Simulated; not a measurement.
# O8S2Cd2, PBE: a self-consistent calculation at fixed positions

Program: an electronic-structure code (development build), plane waves with its own PAW datasets. The cell is strained, with displaced atoms. It was generated, and needn't be a real material.

## Input

Lengths are in Å, energies in eV and positions fractional. Keys for the starting density, mixing and convergence are left out.

```yaml
crystal:
  lattice:
    - [4.627375, -0.02421, 0.0202]
    - [-0.024317, 4.647613, -0.002228]
    - [0.028196, -0.003096, 6.510953]
  atoms:
    - { symbol: O, position: [0.364876, 0.669479, 0.005569] }
    - { symbol: O, position: [0.641587, 0.178821, 0.504795] }
    - { symbol: S, position: [0.663777, 0.732789, 0.000891] }
    - { symbol: S, position: [0.327424, 0.220919, 0.503199] }
    - { symbol: O, position: [0.690959, 0.042636, 0.002615] }
    - { symbol: O, position: [0.295019, 0.545236, 0.495363] }
    - { symbol: Cd, position: [0.140686, 0.248007, 0.997818] }
    - { symbol: Cd, position: [0.868181, 0.741332, 0.498056] }
    - { symbol: O, position: [0.795636, 0.601648, 0.175534] }
    - { symbol: O, position: [0.813099, 0.598473, 0.827938] }
    - { symbol: O, position: [0.204174, 0.118204, 0.672342] }
    - { symbol: O, position: [0.197574, 0.096805, 0.322023] }
kpoints:
  mp_grid: { grid: [4, 4, 3], shift: [0.5, 0.5, 0.0] }
magnetization:
  spin_polarized: false
scf:
  occupations: { method: fermi_dirac }
  lower_state_search: "off"
hamiltonian:
  pseudopotentials: { kind: paw }
  xc: pbe
basis:
  ecutwfc: 420
```

## Result

- Free energy: -22846.9484 eV per cell, -1903.9124 eV per atom (its zero depends on the PAW datasets)
- Energy extrapolated to zero smearing: -22846.9484 eV per cell
- Valence electrons: 100
- k-points at the start of the run: 24
- Spin: not polarised

Electrons near each atom are the smooth valence density's integral over a sphere (radii in Å: O 0.95, S 1.32, Cd 1.40). The spheres may overlap, only waves up to 11 Å⁻¹ are summed, and the values aren't ionic charges.

| Atom | Electrons |
|---|---|
| O 1 | 6.07 |
| O 2 | 5.97 |
| S 3 | 11.08 |
| S 4 | 11.14 |
| O 5 | 6.00 |
| O 6 | 5.92 |
| Cd 7 | 18.59 |
| Cd 8 | 18.62 |
| O 9 | 6.04 |
| O 10 | 6.00 |
| O 11 | 6.22 |
| O 12 | 6.02 |

Long-wave Fourier components of the smooth valence density, as the integral over the cell of the density times exp(-iG·r), in electrons:

| h k l | d, Å | Re | Im |
|---|---|---|---|
| 0 0 1 | 6.511 | 0.04 | -0.38 |
| 0 1 0 | 4.647 | -1.05 | -0.38 |
| 1 0 0 | 4.627 | 14.3 | -0.80 |
| 1 0 1 | 3.787 | -0.94 | -6.66 |
| 0 1 -1 | 3.784 | -3.42 | -12.2 |
| 0 1 1 | 3.781 | -0.81 | -12.6 |
| 1 0 -1 | 3.756 | -1.41 | -7.30 |
| 1 -1 0 | 3.296 | 26.9 | -4.20 |
| 1 1 0 | 3.262 | -28.6 | -3.02 |
| 0 0 2 | 3.255 | 41.0 | 0.02 |
| 1 -1 1 | 2.949 | -0.75 | 22.4 |
| 1 -1 -1 | 2.933 | -0.62 | 23.0 |
| 1 1 1 | 2.923 | -2.31 | -22.7 |
| 1 1 -1 | 2.910 | -1.48 | -20.6 |

This state isn't known to be the ground state.
